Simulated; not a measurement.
# Mg2Sb2Ca, PBE: a self-consistent calculation at fixed positions

Program: an electronic-structure code (development build), plane waves with its own PAW datasets. The cell is a known structure type with other elements put in, then strained and with its atoms displaced. It was generated, and needn't be a real material.

## Input

Lengths are in Å, energies in eV and positions fractional. Keys for the starting density, mixing and convergence are left out.

```yaml
crystal:
  lattice:
    - [2.280727, 3.890465, 0.019232]
    - [-2.294025, 3.898143, 0.01189]
    - [0.011921, 0.029175, 7.517101]
  atoms:
    - { symbol: Mg, position: [0.305106, 0.374574, 0.626141] }
    - { symbol: Mg, position: [0.65796, 0.671299, 0.402072] }
    - { symbol: Sb, position: [0.368382, 0.314008, 0.231355] }
    - { symbol: Sb, position: [0.674453, 0.656037, 0.776651] }
    - { symbol: Ca, position: [0.956185, 0.009381, 0.005092] }
kpoints:
  mp_grid: { grid: [5, 5, 3], shift: [0.5, 0.0, 0.0] }
magnetization:
  spin_polarized: false
scf:
  occupations: { method: fermi_dirac }
  lower_state_search: "off"
hamiltonian:
  pseudopotentials: { kind: paw }
  xc: pbe
basis:
  ecutwfc: 420
```

## Result

- Free energy: -18636.5219 eV per cell, -3727.3044 eV per atom (its zero depends on the PAW datasets)
- Energy extrapolated to zero smearing: -18636.5216 eV per cell
- Valence electrons: 60
- k-points at the start of the run: 38
- Spin: not polarised

Electrons near each atom are the smooth valence density's integral over a sphere (radii in Å: Mg 1.40, Sb 1.40, Ca 1.40). The spheres may overlap, only waves up to 11 Å⁻¹ are summed, and the values aren't ionic charges.

| Atom | Electrons |
|---|---|
| Mg 1 | 8.95 |
| Mg 2 | 8.93 |
| Sb 3 | 13.29 |
| Sb 4 | 13.33 |
| Ca 5 | 8.49 |

Long-wave Fourier components of the smooth valence density, as the integral over the cell of the density times exp(-iG·r), in electrons:

| h k l | d, Å | Re | Im |
|---|---|---|---|
| 0 0 1 | 7.517 | -1.33 | 0.84 |
| 0 1 0 | 3.950 | -12.8 | -0.05 |
| 1 0 0 | 3.939 | -12.8 | 2.75 |
| 1 1 0 | 3.894 | -10.2 | 2.05 |
| 0 0 2 | 3.758 | -11.3 | 0.15 |
| 0 1 1 | 3.499 | 1.71 | -5.28 |
| 1 0 1 | 3.498 | 2.21 | 4.77 |
| 0 1 -1 | 3.495 | 21.4 | 1.82 |
| 1 0 -1 | 3.479 | 17.0 | -0.44 |
| 1 1 1 | 3.469 | 19.1 | 0.47 |
| 1 1 -1 | 3.447 | 0.93 | 2.68 |
| 1 0 2 | 2.728 | -2.72 | 0.91 |
| 0 1 2 | 2.725 | -2.86 | 3.33 |
| 0 1 -2 | 2.721 | 25.8 | 1.94 |

This state isn't known to be the ground state.
